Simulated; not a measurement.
# La3Sn7Co2, r2SCAN: a self-consistent calculation at fixed positions

Program: an electronic-structure code (development build), plane waves with its own PAW datasets. The cell is strained, with displaced atoms. It was generated, and needn't be a real material.

## Input

Lengths are in Å, energies in eV and positions fractional. Keys for the starting density, mixing and convergence are left out.

```yaml
crystal:
  lattice:
    - [4.562395, 0.207611, -0.160779]
    - [1.657008, -13.882318, -0.296262]
    - [0.161129, -0.071958, -4.62405]
  atoms:
    - { symbol: La, position: [0.177325, 0.631457, 0.99382] }
    - { symbol: La, position: [0.825707, 0.369108, 0.989312] }
    - { symbol: Sn, position: [0.088854, 0.819831, 0.500239] }
    - { symbol: Sn, position: [0.933887, 0.186587, 0.506688] }
    - { symbol: La, position: [0.5019, 0.996673, 0.501772] }
    - { symbol: Sn, position: [0.979557, 0.998213, 0.005808] }
    - { symbol: Sn, position: [0.284872, 0.439517, 0.504412] }
    - { symbol: Sn, position: [0.718182, 0.566758, 0.498961] }
    - { symbol: Sn, position: [0.414244, 0.185707, 0.986736] }
    - { symbol: Sn, position: [0.599012, 0.818258, 0.996436] }
    - { symbol: Co, position: [0.378129, 0.253023, 0.505432] }
    - { symbol: Co, position: [0.632683, 0.744665, 0.496028] }
kpoints:
  mp_grid: { grid: [4, 2, 4], shift: [0.5, 0.5, 0.0] }
magnetization:
  spin_polarized: false
scf:
  occupations: { method: fermi_dirac, width: 0.0206 }
  lower_state_search: "off"
hamiltonian:
  pseudopotentials: { kind: paw }
  xc: r2scan
basis:
  ecutwfc: 500
```

## Result

- Free energy: -71333.1301 eV per cell, -5944.4275 eV per atom (its zero depends on the PAW datasets)
- Energy extrapolated to zero smearing: -71333.1243 eV per cell
- Valence electrons: 165
- k-points at the start of the run: 16
- Spin: not polarised

Electrons near each atom are the smooth valence density's integral over a sphere (radii in Å: La 1.40, Sn 1.40, Co 1.39). The spheres may overlap, only waves up to 11 Å⁻¹ are summed, and the values aren't ionic charges.

| Atom | Electrons |
|---|---|
| La 1 | 8.17 |
| La 2 | 8.17 |
| Sn 3 | 12.39 |
| Sn 4 | 12.42 |
| La 5 | 8.26 |
| Sn 6 | 12.27 |
| Sn 7 | 12.41 |
| Sn 8 | 12.43 |
| Sn 9 | 12.38 |
| Sn 10 | 12.39 |
| Co 11 | 16.99 |
| Co 12 | 16.92 |

Long-wave Fourier components of the smooth valence density, as its integral over the cell times exp(-iG·r), in electrons:

| h k l | d, Å | Re | Im |
|---|---|---|---|
| 0 1 0 | 13.937 | 5.98 | 0.52 |
| 0 2 0 | 6.968 | -28.1 | 0.59 |
| 0 3 0 | 4.646 | -18.2 | 3.28 |
| 0 0 1 | 4.613 | -34.0 | 2.39 |
| 1 0 0 | 4.547 | -14.3 | 1.54 |
| 0 1 1 | 4.427 | 17.5 | -0.68 |
| 1 1 0 | 4.417 | -17.3 | 1.47 |
| 0 1 -1 | 4.334 | 13.2 | 0.08 |
| 1 -1 0 | 4.235 | 27.3 | 0.72 |
| 1 2 0 | 3.939 | 23.7 | 0.84 |
| 0 2 1 | 3.912 | 18.1 | -0.60 |
| 0 2 -1 | 3.785 | 17.6 | 2.04 |
| 1 -2 0 | 3.690 | 15.9 | 0.11 |
| 0 4 0 | 3.484 | 27.3 | 1.98 |

This state isn't known to be the ground state.
